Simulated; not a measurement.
# VC, PBEsol: a self-consistent calculation at fixed positions

Program: an electronic-structure code (development build), plane waves with its own PAW datasets. The cell is a known structure type with other elements put in, then strained and with its atoms displaced. It was generated, and needn't be a real material.

## Input

Lengths are in Å, energies in eV and positions fractional. Keys for the starting density, mixing and convergence are left out.

```yaml
crystal:
  lattice:
    - [-0.038015, 2.167325, 2.161416]
    - [2.120039, 0.054393, 2.069008]
    - [2.124392, 2.079271, 0.05004]
  atoms:
    - { symbol: V, position: [0.995464, 0.031369, 0.957486] }
    - { symbol: C, position: [0.498851, 0.471485, 0.519663] }
kpoints:
  mp_grid: { grid: [7, 7, 7], shift: [0.5, 0.5, 0.0] }
magnetization:
  spin_polarized: false
scf:
  occupations: { method: fermi_dirac }
  lower_state_search: "off"
hamiltonian:
  pseudopotentials: { kind: paw }
  xc: pbesol
basis:
  ecutwfc: 420
```

## Result

- Free energy: -3132.7564 eV per cell, -1566.3782 eV per atom (its zero depends on the PAW datasets)
- Energy extrapolated to zero smearing: -3132.7363 eV per cell
- Valence electrons: 17
- k-points at the start of the run: 172
- Spin: not polarised

Electrons near each atom are the smooth valence density's integral over a sphere (radii in Å: V 1.40, C 1.06). The spheres may overlap, only waves up to 11 Å⁻¹ are summed, and the values aren't ionic charges.

| Atom | Electrons |
|---|---|
| V 1 | 12.98 |
| C 2 | 3.96 |

Long-wave Fourier components of the smooth valence density, as the integral over the cell of the density times exp(-iG·r), in electrons:

| h k l | d, Å | Re | Im |
|---|---|---|---|
| 1 0 0 | 2.520 | 5.30 | 0.19 |
| 1 1 1 | 2.461 | 5.19 | 0.58 |
| 0 0 1 | 2.381 | 4.86 | 2.05 |
| 0 1 0 | 2.375 | 4.98 | -1.68 |
| 0 1 1 | 2.141 | 7.52 | 0.51 |
| 1 0 1 | 2.092 | 7.01 | 1.56 |
| 1 1 0 | 2.086 | 7.13 | -0.73 |
| 2 1 1 | 1.530 | 4.23 | 0.51 |
| 1 0 -1 | 1.509 | 4.09 | -0.80 |
| 1 -1 0 | 1.508 | 4.08 | 0.73 |
| 1 1 2 | 1.485 | 3.82 | 1.25 |
| 1 2 1 | 1.480 | 4.00 | -0.23 |
| 0 1 -1 | 1.430 | 3.36 | -1.37 |
| 1 -1 -1 | 1.306 | 2.60 | -0.10 |

This state isn't known to be the ground state.
